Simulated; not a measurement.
# Al4Tb2Ge2Ni, PBE: a self-consistent calculation at fixed positions

Program: an electronic-structure code (development build), plane waves with its own PAW datasets. The cell is strained, with displaced atoms. It was generated, and needn't be a real material.

## Input

Lengths are in Å, energies in eV and positions fractional. Keys for the starting density, mixing and convergence are left out.

```yaml
crystal:
  lattice:
    - [0.019635, 4.05485, 0.013113]
    - [4.036392, 0.019635, -0.011749]
    - [2.055497, 2.006568, -9.505211]
  atoms:
    - { symbol: Al, position: [0.072925, 0.589716, 0.841399] }
    - { symbol: Al, position: [0.584872, 0.089481, 0.854444] }
    - { symbol: Al, position: [0.936404, 0.422131, 0.138512] }
    - { symbol: Al, position: [0.423092, 0.951962, 0.132478] }
    - { symbol: Tb, position: [0.168362, 0.204967, 0.613122] }
    - { symbol: Tb, position: [0.823534, 0.822631, 0.372417] }
    - { symbol: Ge, position: [0.357921, 0.344456, 0.325261] }
    - { symbol: Ge, position: [0.644945, 0.664883, 0.673564] }
    - { symbol: Ni, position: [0.99764, 0.024126, 0.992692] }
kpoints:
  mp_grid: { grid: [5, 5, 2], shift: [0.5, 0.5, 0.5] }
magnetization:
  spin_polarized: false
scf:
  occupations: { method: gaussian, width: 0.0447 }
  lower_state_search: "off"
hamiltonian:
  pseudopotentials: { kind: paw }
  xc: pbe
basis:
  ecutwfc: 420
```

## Result

- Free energy: -36461.2882 eV per cell, -4051.2542 eV per atom (its zero depends on the PAW datasets)
- Energy extrapolated to zero smearing: -36461.2689 eV per cell
- Valence electrons: 96
- k-points at the start of the run: 25
- Spin: not polarised

Electrons near each atom are the smooth valence density's integral over a sphere (radii in Å: Al 1.40, Tb 1.40, Ge 1.40, Ni 1.38). The spheres may overlap, only waves up to 11 Å⁻¹ are summed, and the values aren't ionic charges.

| Atom | Electrons |
|---|---|
| Al 1 | 2.37 |
| Al 2 | 2.38 |
| Al 3 | 2.31 |
| Al 4 | 2.32 |
| Tb 5 | 17.05 |
| Tb 6 | 17.03 |
| Ge 7 | 13.22 |
| Ge 8 | 13.27 |
| Ni 9 | 18.13 |

Long-wave Fourier components of the smooth valence density, as its integral over the cell times exp(-iG·r), in electrons:

| h k l | d, Å | Re | Im |
|---|---|---|---|
| 0 0 1 | 9.506 | -14.5 | -0.10 |
| 0 0 2 | 4.753 | 2.54 | 1.38 |
| 1 0 0 | 3.971 | 14.7 | 0.68 |
| 1 0 1 | 3.960 | 13.4 | 1.55 |
| 0 1 1 | 3.953 | 14.4 | -2.03 |
| 0 1 0 | 3.943 | 13.4 | -3.05 |
| 1 0 -1 | 3.425 | 10.8 | -0.23 |
| 0 1 2 | 3.413 | 12.1 | -1.49 |
| 1 0 2 | 3.405 | 13.2 | -1.05 |
| 0 1 -1 | 3.395 | 12.3 | -0.54 |
| 0 0 3 | 3.168 | 47.0 | 3.90 |
| 1 1 1 | 2.874 | 52.7 | -2.12 |
| 1 -1 0 | 2.847 | 52.2 | 4.98 |
| 1 0 -2 | 2.783 | 27.6 | -2.19 |

This state isn't known to be the ground state.
